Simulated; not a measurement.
# S6Rb4, B3LYP: a self-consistent calculation at fixed positions

Program: an electronic-structure code (development build), plane waves with its own PAW datasets. The cell is strained, with displaced atoms. It was generated, and needn't be a real material.

## Input

Lengths are in Å, energies in eV and positions fractional. Keys for the starting density, mixing and convergence are left out.

```yaml
crystal:
  lattice:
    - [3.797187, 5.122861, -0.032028]
    - [3.830696, -5.147126, 0.012825]
    - [0.019857, 0.033587, -7.910599]
  atoms:
    - { symbol: S, position: [0.027577, 0.339408, 0.15323] }
    - { symbol: S, position: [0.959565, 0.604635, 0.64568] }
    - { symbol: S, position: [0.570725, 0.924294, 0.160963] }
    - { symbol: S, position: [0.391747, 0.036005, 0.667798] }
    - { symbol: Rb, position: [0.563289, 0.4435, 0.310624] }
    - { symbol: Rb, position: [0.434116, 0.580337, 0.819134] }
    - { symbol: Rb, position: [0.094549, 0.900911, 0.031865] }
    - { symbol: Rb, position: [0.894448, 0.117726, 0.49084] }
    - { symbol: S, position: [0.787559, 0.207535, 0.005075] }
    - { symbol: S, position: [0.20849, 0.798843, 0.492816] }
kpoints:
  mp_grid: { grid: [2, 2, 1], shift: [0, 0, 0] }
magnetization:
  spin_polarized: false
scf:
  occupations: { method: fermi_dirac }
hamiltonian:
  pseudopotentials: { kind: paw }
  xc: b3lyp
basis:
  ecutwfc: 420
```

## Result

The hybrid ran on the mesh above. Its free energy and density were then corrected to a 3×3×3 mesh, by adding the change that a BLYP run showed between the two meshes.

- Free energy: -18565.6172 eV per cell, -1856.5617 eV per atom (its zero depends on the PAW datasets)
- Valence electrons: 72
- k-points at the start of the run: 4
- Spin: not polarised

Electrons near each atom are the smooth valence density's integral over a sphere (radii in Å: S 1.32, Rb 1.40). The spheres may overlap, only waves up to 11 Å⁻¹ are summed, and the values aren't ionic charges.

| Atom | Electrons |
|---|---|
| S 1 | 5.63 |
| S 2 | 5.39 |
| S 3 | 5.26 |
| S 4 | 5.34 |
| Rb 5 | 7.45 |
| Rb 6 | 7.46 |
| Rb 7 | 7.48 |
| Rb 8 | 7.49 |
| S 9 | 5.55 |
| S 10 | 5.45 |

Long-wave Fourier components of the smooth valence density, as its integral over the cell times exp(-iG·r), in electrons:

| h k l | d, Å | Re | Im |
|---|---|---|---|
| 0 0 1 | 7.910 | 0.21 | -2.55 |
| 0 1 0 | 6.143 | 3.80 | 0.30 |
| 1 0 0 | 6.104 | 2.27 | -0.27 |
| 1 -1 0 | 5.135 | -5.90 | 1.49 |
| 1 0 1 | 4.854 | 5.84 | -0.87 |
| 0 1 -1 | 4.854 | 7.79 | 0.98 |
| 0 1 1 | 4.849 | -6.08 | -1.77 |
| 1 0 -1 | 4.811 | -7.38 | 1.16 |
| 1 -1 1 | 4.324 | 3.85 | 2.05 |
| 1 -1 -1 | 4.290 | -1.02 | 5.47 |
| 0 0 2 | 3.955 | 4.39 | -7.41 |
| 1 1 0 | 3.814 | 15.5 | -4.12 |
| 1 1 1 | 3.442 | -1.21 | -2.92 |
| 1 1 -1 | 3.429 | 2.19 | 1.09 |

This state isn't known to be the ground state.
